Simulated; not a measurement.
# RuIBi, a composed functional: a self-consistent calculation at fixed positions

Program: an electronic-structure code (development build), plane waves with its own PAW datasets. The cell is a known structure type with other elements put in, at an estimated volume. It was generated, and needn't be a real material.

## Input

Lengths are in Å, energies in eV and positions fractional. Keys for the starting density, mixing and convergence are left out.

```yaml
crystal:
  lattice:
    - [4.0518211, 0.0, 0.0]
    - [-2.02591055, 3.50898335, 0.0]
    - [0.0, 0.0, 6.37234211]
  atoms:
    - { symbol: Ru, position: [0.6667, 0.3333, 0.4227], spin: 2.0 }
    - { symbol: I, position: [0.3333, 0.6667, 0.7214], spin: 0.0 }
    - { symbol: Bi, position: [0.0, 0.0, 0.0], spin: 0.0 }
kpoints:
  mp_grid: { grid: [3, 3, 2], shift: [0, 0, 0] }
magnetization:
  spin_polarized: true
scf:
  occupations: { method: fermi_dirac }
hamiltonian:
  pseudopotentials: { kind: paw }
  xc: { preset: r2scan0, exx: 0.261 }
basis:
  ecutwfc: 500
```

## Result

The hybrid ran on the mesh above. Its free energy and density were then corrected to a 5×5×3 mesh, by adding the change that an r2SCAN run showed between the two meshes.

- Free energy: -25821.8923 eV per cell, -8607.2974 eV per atom (its zero depends on the PAW datasets)
- Valence electrons: 48
- k-points at the start of the run: 8
- Spin: collinear
- Total spin moment of the cell: about 2.3 μB

Electrons near each atom are the smooth valence density's integral over a sphere (radii in Å: Ru 1.40, I 1.40, Bi 1.40). The spheres may overlap, only waves up to 11 Å⁻¹ are summed, and the values aren't ionic charges. The spin moments are the program's own, from other spheres that don't overlap.

| Atom | Electrons | Spin moment, μB |
|---|---|---|
| Ru 1 | 14.54 | 2.47 |
| I 2 | 15.20 | -0.06 |
| Bi 3 | 12.74 | -0.10 |

Long-wave Fourier components of the smooth valence density, as its integral over the cell times exp(-iG·r), in electrons:

| h k l | d, Å | Re | Im |
|---|---|---|---|
| 0 0 1 | 6.372 | -2.48 | 7.90 |
| 0 1 0 | 3.509 | -1.99 | 0.40 |
| 1 0 0 | 3.509 | -1.99 | -0.40 |
| 1 -1 0 | 3.509 | -2.00 | 0.40 |
| 0 0 2 | 3.186 | 4.08 | 4.60 |
| 0 1 1 | 3.074 | 0.56 | 3.18 |
| 0 1 -1 | 3.074 | 26.0 | 8.67 |
| 1 0 1 | 3.074 | 26.0 | -8.67 |
| 1 0 -1 | 3.074 | 0.56 | -3.18 |
| 1 -1 1 | 3.074 | 0.57 | 3.18 |
| 1 -1 -1 | 3.074 | 26.0 | 8.67 |
| 0 1 2 | 2.359 | 15.1 | -11.8 |
| 0 1 -2 | 2.359 | -0.28 | -8.53 |
| 1 0 2 | 2.359 | -0.28 | 8.53 |

This state isn't known to be the ground state.
